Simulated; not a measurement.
# YAg, a composed functional: a self-consistent calculation at fixed positions

Program: an electronic-structure code (development build), plane waves with its own PAW datasets. The cell is a known structure type with other elements put in, at an estimated volume. It was generated, and needn't be a real material.

## Input

Lengths are in Å, energies in eV and positions fractional. Keys for the starting density, mixing and convergence are left out.

```yaml
crystal:
  lattice:
    - [4.198398, 0.0, 0.0]
    - [1.567311, 3.894883, 0.0]
    - [1.567311, 1.058753, 3.748213]
  atoms:
    - { symbol: "Y", position: [0.0, 0.0, 0.0] }
    - { symbol: Ag, position: [0.5, 0.5, 0.5] }
kpoints:
  mp_grid: { grid: [5, 5, 5], shift: [0.5, 0.5, 0.5] }
magnetization:
  spin_polarized: false
scf:
  occupations: { method: fermi_dirac }
  lower_state_search: "off"
hamiltonian:
  pseudopotentials: { kind: paw }
  xc: { exchange: { pbe: 0.9, slater: 0.1 }, correlation: vwn5 }
basis:
  ecutwfc: 420
```

## Result

- Free energy: -11504.4015 eV per cell, -5752.2007 eV per atom (its zero depends on the PAW datasets)
- Energy extrapolated to zero smearing: -11504.3587 eV per cell
- Valence electrons: 30
- k-points at the start of the run: 19
- Spin: not polarised

Electrons near each atom are the smooth valence density's integral over a sphere (radii in Å: Y 1.40, Ag 1.40). The spheres may overlap, only waves up to 11 Å⁻¹ are summed, and the values aren't ionic charges.

| Atom | Electrons |
|---|---|
| Y 1 | 8.70 |
| Ag 2 | 18.10 |

Long-wave Fourier components of the smooth valence density, as the integral over the cell of the density times exp(-iG·r), in electrons:

| h k l | d, Å | Re | Im |
|---|---|---|---|
| 0 0 1 | 3.748 | -8.07 | 0.00 |
| 0 1 0 | 3.748 | -8.07 | 0.00 |
| 1 0 0 | 3.748 | -8.07 | 0.00 |
| 1 1 1 | 3.204 | -7.67 | 0.00 |
| 0 1 1 | 3.106 | 18.3 | 0.00 |
| 1 0 1 | 3.106 | 18.3 | 0.00 |
| 1 1 0 | 3.106 | 18.3 | 0.00 |
| 0 1 -1 | 2.350 | 14.0 | 0.00 |
| 1 0 -1 | 2.350 | 14.0 | 0.00 |
| 1 -1 0 | 2.350 | 14.0 | 0.00 |
| 1 1 2 | 2.069 | 11.8 | 0.00 |
| 1 2 1 | 2.069 | 11.8 | 0.00 |
| 2 1 1 | 2.069 | 11.8 | 0.00 |
| 1 1 -1 | 1.991 | -5.36 | 0.00 |

This state isn't known to be the ground state.
